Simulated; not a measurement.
# O6H6Y2, r2SCAN: a self-consistent calculation at fixed positions

Program: an electronic-structure code (development build), plane waves with its own PAW datasets. The cell is strained, with displaced atoms. It was generated, and needn't be a real material.

## Input

Lengths are in Å, energies in eV and positions fractional. Keys for the starting density, mixing and convergence are left out.

```yaml
crystal:
  lattice:
    - [6.298456, -0.058087, 0.063661]
    - [-3.199533, 5.303721, -0.111868]
    - [0.036035, -0.052314, 3.567576]
  atoms:
    - { symbol: O, position: [0.362848, 0.293775, 0.249985] }
    - { symbol: O, position: [0.077816, 0.395933, 0.717434] }
    - { symbol: O, position: [0.6996, 0.080582, 0.257653] }
    - { symbol: O, position: [0.600066, 0.682592, 0.758469] }
    - { symbol: O, position: [0.930739, 0.608152, 0.248936] }
    - { symbol: O, position: [0.304687, 0.899343, 0.720735] }
    - { symbol: H, position: [0.264269, 0.137887, 0.248694] }
    - { symbol: H, position: [0.100831, 0.251755, 0.761199] }
    - { symbol: H, position: [0.860635, 0.116427, 0.247395] }
    - { symbol: H, position: [0.720533, 0.841449, 0.75678] }
    - { symbol: H, position: [0.890321, 0.73195, 0.276104] }
    - { symbol: H, position: [0.142123, 0.892352, 0.765725] }
    - { symbol: "Y", position: [0.336035, 0.673904, 0.249473] }
    - { symbol: "Y", position: [0.67066, 0.335621, 0.777596] }
kpoints:
  mp_grid: { grid: [4, 4, 5], shift: [0.0, 0.0, 0.0] }
magnetization:
  spin_polarized: false
scf:
  occupations: { method: fermi_dirac }
  lower_state_search: "off"
hamiltonian:
  pseudopotentials: { kind: paw }
  xc: r2scan
basis:
  ecutwfc: 500
```

## Result

- Free energy: -11238.9823 eV per cell, -802.7845 eV per atom (its zero depends on the PAW datasets)
- Energy extrapolated to zero smearing: -11238.9823 eV per cell
- Valence electrons: 64
- k-points at the start of the run: 42
- Spin: not polarised

Electrons near each atom are the smooth valence density's integral over a sphere (radii in Å: O 0.95, H 0.66, Y 1.40). The spheres may overlap, only waves up to 11 Å⁻¹ are summed, and the values aren't ionic charges.

| Atom | Electrons |
|---|---|
| O 1 | 6.02 |
| O 2 | 5.88 |
| O 3 | 5.96 |
| O 4 | 6.00 |
| O 5 | 5.95 |
| O 6 | 5.88 |
| H 7 | 1.51 |
| H 8 | 1.00 |
| H 9 | 1.20 |
| H 10 | 1.36 |
| H 11 | 1.18 |
| H 12 | 0.96 |
| Y 13 | 8.89 |
| Y 14 | 8.78 |

Long-wave Fourier components of the smooth valence density, as its integral over the cell times exp(-iG·r), in electrons:

| h k l | d, Å | Re | Im |
|---|---|---|---|
| 1 -1 0 | 5.450 | -10.3 | 1.10 |
| 1 0 0 | 5.363 | -8.11 | -1.04 |
| 0 1 0 | 5.272 | -9.33 | 0.65 |
| 0 0 1 | 3.566 | -0.74 | -0.32 |
| 2 -1 0 | 3.148 | -1.71 | -1.35 |
| 1 -2 0 | 3.093 | 0.10 | 1.66 |
| 1 1 0 | 3.045 | -0.44 | -0.94 |
| 1 -1 1 | 3.029 | 2.59 | -1.37 |
| 0 1 -1 | 2.995 | -1.40 | 0.85 |
| 1 0 1 | 2.972 | -3.26 | 1.05 |
| 1 0 -1 | 2.967 | 1.05 | 2.66 |
| 1 -1 -1 | 2.941 | -0.54 | -0.87 |
| 0 1 1 | 2.914 | -0.04 | -1.59 |
| 2 -2 0 | 2.725 | -4.36 | 0.14 |

This state isn't known to be the ground state.
